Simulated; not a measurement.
# Os2C2O6, PBEsol: a self-consistent calculation at fixed positions

Program: an electronic-structure code (development build), plane waves with its own PAW datasets. The cell is a known structure type with other elements put in, then strained and with its atoms displaced. It was generated, and needn't be a real material.

## Input

Lengths are in Å, energies in eV and positions fractional. Keys for the starting density, mixing and convergence are left out.

```yaml
crystal:
  lattice:
    - [4.86422, -0.02465, -0.066727]
    - [-2.453458, 4.224177, 0.078519]
    - [-0.057559, -2.751799, 5.036552]
  atoms:
    - { symbol: Os, position: [0.992718, 0.986504, 0.981927] }
    - { symbol: Os, position: [0.497077, 0.012543, 0.489246] }
    - { symbol: C, position: [0.239003, 0.466341, 0.735825] }
    - { symbol: C, position: [0.74787, 0.471258, 0.237643] }
    - { symbol: O, position: [0.48922, 0.470451, 0.731122] }
    - { symbol: O, position: [0.24517, 0.751345, 0.74557] }
    - { symbol: O, position: [0.983714, 0.234896, 0.756723] }
    - { symbol: O, position: [0.48779, 0.507784, 0.229476] }
    - { symbol: O, position: [0.756281, 0.227201, 0.26534] }
    - { symbol: O, position: [0.996358, 0.749571, 0.23703] }
kpoints:
  mp_grid: { grid: [5, 5, 4], shift: [0.0, 0.5, 0.5] }
magnetization:
  spin_polarized: false
scf:
  occupations: { method: fermi_dirac }
  lower_state_search: "off"
hamiltonian:
  pseudopotentials: { kind: paw }
  xc: pbesol
basis:
  ecutwfc: 420
```

## Result

- Free energy: -26348.8370 eV per cell, -2634.8837 eV per atom (its zero depends on the PAW datasets)
- Energy extrapolated to zero smearing: -26348.8329 eV per cell
- Valence electrons: 76
- k-points at the start of the run: 50
- Spin: not polarised

Electrons near each atom are the smooth valence density's integral over a sphere (radii in Å: Os 1.40, C 1.06, O 0.95). The spheres may overlap, only waves up to 11 Å⁻¹ are summed, and the values aren't ionic charges.

| Atom | Electrons |
|---|---|
| Os 1 | 14.61 |
| Os 2 | 14.70 |
| C 3 | 6.27 |
| C 4 | 5.69 |
| O 5 | 6.06 |
| O 6 | 5.83 |
| O 7 | 6.03 |
| O 8 | 5.80 |
| O 9 | 5.95 |
| O 10 | 5.93 |

Long-wave Fourier components of the smooth valence density, as its integral over the cell times exp(-iG·r), in electrons:

| h k l | d, Å | Re | Im |
|---|---|---|---|
| 0 0 1 | 5.064 | -0.03 | 0.64 |
| 1 -1 0 | 4.111 | 0.07 | -0.81 |
| 0 1 -1 | 4.036 | -1.21 | 2.10 |
| 1 0 0 | 4.029 | 0.45 | 0.17 |
| 0 1 0 | 3.717 | 8.24 | -1.45 |
| 1 0 -1 | 3.692 | 7.88 | -1.32 |
| 1 -1 1 | 3.641 | 9.53 | 2.50 |
| 1 -1 -1 | 2.876 | 28.1 | -1.85 |
| 1 0 1 | 2.797 | 28.7 | 2.20 |
| 0 1 -2 | 2.791 | 25.3 | -4.60 |
| 0 0 2 | 2.532 | -11.2 | 0.51 |
| 0 1 1 | 2.490 | 0.79 | 1.96 |
| 1 0 -2 | 2.476 | 0.49 | -1.89 |
| 1 -2 1 | 2.442 | 7.19 | 2.01 |

This state isn't known to be the ground state.
